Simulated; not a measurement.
# YTaPd2O6, r2SCAN: a self-consistent calculation at fixed positions

Program: an electronic-structure code (development build), plane waves with its own PAW datasets. The cell is a known structure type with other elements put in, at an estimated volume. It was generated, and needn't be a real material.

## Input

Lengths are in Å, energies in eV and positions fractional. Keys for the starting density, mixing and convergence are left out.

```yaml
crystal:
  lattice:
    - [0.0, 3.827222, 3.827222]
    - [3.827222, 0.0, 3.827222]
    - [3.827222, 3.827222, 0.0]
  atoms:
    - { symbol: "Y", position: [0.0, 0.0, 0.0] }
    - { symbol: Ta, position: [0.5, 0.5, 0.5] }
    - { symbol: Pd, position: [0.25, 0.25, 0.25] }
    - { symbol: Pd, position: [0.75, 0.75, 0.75] }
    - { symbol: O, position: [0.74, 0.26, 0.26] }
    - { symbol: O, position: [0.26, 0.74, 0.26] }
    - { symbol: O, position: [0.26, 0.74, 0.74] }
    - { symbol: O, position: [0.74, 0.26, 0.74] }
    - { symbol: O, position: [0.26, 0.26, 0.74] }
    - { symbol: O, position: [0.74, 0.74, 0.26] }
kpoints:
  mp_grid: { grid: [4, 4, 4], shift: [0.0, 0.0, 0.0] }
magnetization:
  spin_polarized: false
scf:
  occupations: { method: fermi_dirac }
  lower_state_search: "off"
hamiltonian:
  pseudopotentials: { kind: paw }
  xc: r2scan
basis:
  ecutwfc: 500
```

## Result

- Free energy: -31182.2937 eV per cell, -3118.2294 eV per atom (its zero depends on the PAW datasets)
- Energy extrapolated to zero smearing: -31182.0540 eV per cell
- Valence electrons: 96
- k-points at the start of the run: 8
- Spin: not polarised

Electrons near each atom are the smooth valence density's integral over a sphere (radii in Å: Y 1.40, Ta 1.40, Pd 1.40, O 0.95). The spheres may overlap, only waves up to 11 Å⁻¹ are summed, and the values aren't ionic charges.

| Atom | Electrons |
|---|---|
| Y 1 | 10.33 |
| Ta 2 | 13.58 |
| Pd 3 | 16.73 |
| Pd 4 | 16.73 |
| O 5 | 5.86 |
| O 6 | 5.86 |
| O 7 | 5.86 |
| O 8 | 5.86 |
| O 9 | 5.86 |
| O 10 | 5.86 |

Long-wave Fourier components of the smooth valence density, as its integral over the cell times exp(-iG·r), in electrons:

| h k l | d, Å | Re | Im |
|---|---|---|---|
| 0 0 1 | 4.419 | -3.46 | 0.00 |
| 0 1 0 | 4.419 | -3.46 | 0.00 |
| 1 0 0 | 4.419 | -3.46 | 0.00 |
| 1 1 1 | 4.419 | -3.46 | 0.00 |
| 0 1 1 | 3.827 | -1.77 | 0.00 |
| 1 0 1 | 3.827 | -1.77 | 0.00 |
| 1 1 0 | 3.827 | -1.77 | 0.00 |
| 0 1 -1 | 2.706 | 23.6 | 0.00 |
| 1 0 -1 | 2.706 | 23.6 | 0.00 |
| 1 1 2 | 2.706 | 23.6 | 0.00 |
| 1 2 1 | 2.706 | 23.6 | 0.00 |
| 1 -1 0 | 2.706 | 23.6 | 0.00 |
| 2 1 1 | 2.706 | 23.6 | 0.00 |
| 0 1 2 | 2.308 | -0.35 | 0.00 |

This state isn't known to be the ground state.
